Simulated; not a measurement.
# SrTe2, a composed functional: a self-consistent calculation at fixed positions

Program: an electronic-structure code (development build), plane waves with its own PAW datasets. The cell is a known structure type with other elements put in, at an estimated volume. It was generated, and needn't be a real material.

## Input

Lengths are in Å, energies in eV and positions fractional. Keys for the starting density, mixing and convergence are left out.

```yaml
crystal:
  lattice:
    - [0.0, 3.504596, 3.504596]
    - [3.504596, 0.0, 3.504596]
    - [3.504596, 3.504596, 0.0]
  atoms:
    - { symbol: Sr, position: [0.0, 0.0, 0.0] }
    - { symbol: Te, position: [0.25, 0.25, 0.25] }
    - { symbol: Te, position: [0.75, 0.75, 0.75] }
kpoints:
  mp_grid: { grid: [5, 5, 5], shift: [0.0, 0.0, 0.0] }
magnetization:
  spin_polarized: false
scf:
  occupations: { method: fermi_dirac }
  lower_state_search: "off"
hamiltonian:
  pseudopotentials: { kind: paw }
  xc: { exchange: r2scan, correlation: pbe }
basis:
  ecutwfc: 500
```

## Result

- Free energy: -17545.0098 eV per cell, -5848.3366 eV per atom (its zero depends on the PAW datasets)
- Energy extrapolated to zero smearing: -17544.9694 eV per cell
- Valence electrons: 42
- k-points at the start of the run: 10
- Spin: not polarised

Electrons near each atom are the smooth valence density's integral over a sphere (radii in Å: Sr 1.40, Te 1.40). The spheres may overlap, only waves up to 11 Å⁻¹ are summed, and the values aren't ionic charges.

| Atom | Electrons |
|---|---|
| Sr 1 | 8.28 |
| Te 2 | 14.20 |
| Te 3 | 14.20 |

Long-wave Fourier components of the smooth valence density, as its integral over the cell times exp(-iG·r), in electrons:

| h k l | d, Å | Re | Im |
|---|---|---|---|
| 0 1 0 | 4.047 | 6.20 | 0.00 |
| 1 0 0 | 4.047 | 6.20 | 0.00 |
| 0 0 1 | 4.047 | 6.20 | 0.00 |
| 1 1 1 | 4.047 | 6.20 | 0.00 |
| 1 1 0 | 3.505 | -15.8 | 0.00 |
| 0 1 1 | 3.505 | -15.8 | 0.00 |
| 1 0 1 | 3.505 | -15.8 | 0.00 |
| 1 2 1 | 2.478 | 19.1 | 0.00 |
| 1 -1 0 | 2.478 | 19.1 | 0.00 |
| 2 1 1 | 2.478 | 19.1 | 0.00 |
| 0 1 -1 | 2.478 | 19.1 | 0.00 |
| 1 0 -1 | 2.478 | 19.1 | 0.00 |
| 1 1 2 | 2.478 | 19.1 | 0.00 |
| 1 2 0 | 2.113 | 2.61 | 0.00 |

This state isn't known to be the ground state.
